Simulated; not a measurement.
# B4Ir4Ca2, PBEsol: a self-consistent calculation at fixed positions

Program: an electronic-structure code (development build), plane waves with its own PAW datasets. The cell matches entry 7209442 of the Crystallography Open Database, at 1.008 times its volume per atom.

## Input

Lengths are in Å, energies in eV and positions fractional. Keys for the starting density, mixing and convergence are left out.

```yaml
crystal:
  lattice:
    - [0.0, 4.640144, 2.945893]
    - [0.0, -4.640144, 2.945893]
    - [5.376994, 0.0, -2.945893]
  atoms:
    - { symbol: B, position: [0.3202, 0.6798, 0.0] }
    - { symbol: B, position: [0.6798, 0.3202, 0.0] }
    - { symbol: B, position: [0.4298, 0.5702, 0.5] }
    - { symbol: B, position: [0.0702, 0.9298, 0.5] }
    - { symbol: Ir, position: [0.371, 0.371, 0.742] }
    - { symbol: Ir, position: [0.629, 0.629, 0.258] }
    - { symbol: Ir, position: [0.379, 0.879, 0.758] }
    - { symbol: Ir, position: [0.121, 0.621, 0.242] }
    - { symbol: Ca, position: [0.0, 0.0, 0.0] }
    - { symbol: Ca, position: [0.75, 0.25, 0.5] }
kpoints:
  mp_grid: { grid: [4, 4, 4], shift: [0.0, 0.0, 0.0] }
magnetization:
  spin_polarized: false
scf:
  occupations: { method: gaussian, width: 0.0368 }
  lower_state_search: "off"
hamiltonian:
  pseudopotentials: { kind: paw }
  xc: pbesol
basis:
  ecutwfc: 420
```

## Result

- Free energy: -51400.8547 eV per cell, -5140.0855 eV per atom (its zero depends on the PAW datasets)
- Energy extrapolated to zero smearing: -51400.8532 eV per cell
- Valence electrons: 100
- k-points at the start of the run: 18
- Spin: not polarised

Electrons near each atom are the smooth valence density's integral over a sphere (radii in Å: B 1.15, Ir 1.40, Ca 1.40). The spheres may overlap, only waves up to 11 Å⁻¹ are summed, and the values aren't ionic charges.

| Atom | Electrons |
|---|---|
| B 1 | 3.17 |
| B 2 | 3.17 |
| B 3 | 3.17 |
| B 4 | 3.17 |
| Ir 5 | 16.43 |
| Ir 6 | 16.43 |
| Ir 7 | 16.43 |
| Ir 8 | 16.43 |
| Ca 9 | 8.48 |
| Ca 10 | 8.48 |

Long-wave Fourier components of the smooth valence density, as its integral over the cell times exp(-iG·r), in electrons:

| h k l | d, Å | Re | Im |
|---|---|---|---|
| 0 1 0 | 4.514 | -12.7 | 12.7 |
| 0 1 -1 | 4.514 | -12.7 | -12.7 |
| 1 0 0 | 4.514 | -12.7 | -12.7 |
| 1 0 -1 | 4.514 | -12.7 | 12.7 |
| 1 -1 1 | 3.513 | 5.87 | 0.00 |
| 1 -1 -1 | 3.513 | 5.87 | 0.00 |
| 0 1 1 | 2.908 | 19.0 | 19.0 |
| 0 1 -2 | 2.908 | 19.0 | -19.0 |
| 1 0 1 | 2.908 | 19.0 | -19.0 |
| 1 0 -2 | 2.908 | 19.0 | 19.0 |
| 0 0 2 | 2.688 | -20.3 | 0.00 |
| 1 -2 0 | 2.654 | -4.90 | 4.90 |
| 1 -2 1 | 2.654 | -4.90 | -4.90 |
| 2 -1 0 | 2.654 | -4.90 | 4.90 |

This state isn't known to be the ground state.
